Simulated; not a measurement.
# F6CoSnCu2Sb2O7, PBE: a self-consistent calculation at fixed positions

Program: an electronic-structure code (development build), plane waves with its own PAW datasets. The cell is a stack of two films. It was generated, and needn't be a real material.

## Input

Lengths are in Å, energies in eV and positions fractional. Keys for the starting density, mixing and convergence are left out.

```yaml
crystal:
  lattice:
    - [5.249376, -0.068196, -0.026028]
    - [0.576642, 5.63762, -0.118121]
    - [-0.05208, -0.213558, 10.368557]
  atoms:
    - { symbol: F, position: [0.852685, 0.236199, 0.254623] }
    - { symbol: F, position: [0.244474, 0.08706, 0.107161] }
    - { symbol: F, position: [0.696898, 0.009767, 0.004357] }
    - { symbol: F, position: [0.049767, 0.592548, 0.121304] }
    - { symbol: F, position: [0.627669, 0.777321, 0.279786] }
    - { symbol: F, position: [0.143171, 0.881239, 0.35594] }
    - { symbol: Co, position: [0.440014, 0.442673, 0.181616] }
    - { symbol: Sn, position: [0.932587, 0.941596, 0.182854] }
    - { symbol: Cu, position: [0.486043, 0.255956, 0.453554] }
    - { symbol: Cu, position: [0.64926, 0.456116, 0.782491] }
    - { symbol: Sb, position: [0.263886, 0.015404, 0.722531] }
    - { symbol: Sb, position: [0.943597, 0.678979, 0.497562] }
    - { symbol: O, position: [0.058703, 0.826677, 0.621939] }
    - { symbol: O, position: [0.960973, 0.180158, 0.817853] }
    - { symbol: O, position: [0.461624, 0.327016, 0.914692] }
    - { symbol: O, position: [0.371809, 0.232771, 0.640008] }
    - { symbol: O, position: [0.990887, 0.643645, 0.915194] }
    - { symbol: O, position: [0.774987, 0.494873, 0.566424] }
    - { symbol: O, position: [0.513038, 0.784419, 0.810267] }
kpoints:
  mp_grid: { grid: [4, 3, 2], shift: [0.0, 0.5, 0.5] }
magnetization:
  spin_polarized: false
scf:
  occupations: { method: fermi_dirac }
  lower_state_search: "off"
hamiltonian:
  pseudopotentials: { kind: paw }
  xc: pbe
basis:
  ecutwfc: 420
```

## Result

- Free energy: -46163.6672 eV per cell, -2429.6667 eV per atom (its zero depends on the PAW datasets)
- Energy extrapolated to zero smearing: -46163.2643 eV per cell
- Valence electrons: 183
- k-points at the start of the run: 12
- Spin: not polarised

Electrons near each atom are the smooth valence density's integral over a sphere (radii in Å: F 0.96, Co 1.39, Sn 1.40, Cu 1.40, Sb 1.40, O 0.95). The spheres may overlap, only waves up to 11 Å⁻¹ are summed, and the values aren't ionic charges.

| Atom | Electrons |
|---|---|
| F 1 | 6.76 |
| F 2 | 6.64 |
| F 3 | 6.54 |
| F 4 | 6.62 |
| F 5 | 6.63 |
| F 6 | 6.70 |
| Co 7 | 15.63 |
| Sn 8 | 12.53 |
| Cu 9 | 18.03 |
| Cu 10 | 18.42 |
| Sb 11 | 14.29 |
| Sb 12 | 14.98 |
| O 13 | 6.06 |
| O 14 | 5.45 |
| O 15 | 5.28 |
| O 16 | 5.87 |
| O 17 | 5.13 |
| O 18 | 5.89 |
| O 19 | 5.51 |

Long-wave Fourier components of the smooth valence density, as its integral over the cell times exp(-iG·r), in electrons:

| h k l | d, Å | Re | Im |
|---|---|---|---|
| 0 0 1 | 10.362 | -5.15 | -0.85 |
| 0 1 0 | 5.641 | -5.65 | -10.2 |
| 1 0 0 | 5.229 | -10.9 | 6.15 |
| 0 0 2 | 5.181 | -22.9 | -8.48 |
| 0 1 -1 | 5.042 | -2.29 | 5.54 |
| 0 1 1 | 4.871 | 5.79 | -5.97 |
| 1 0 -1 | 4.680 | 2.41 | 10.6 |
| 1 0 1 | 4.657 | -1.09 | -6.22 |
| 1 1 0 | 4.016 | 15.8 | 18.4 |
| 0 1 -2 | 3.896 | -4.92 | 4.62 |
| 1 1 -1 | 3.788 | -24.5 | -0.35 |
| 0 1 2 | 3.740 | 1.03 | -3.38 |
| 1 1 1 | 3.703 | 39.5 | -10.6 |
| 1 0 -2 | 3.691 | 23.3 | 13.3 |

This state isn't known to be the ground state.
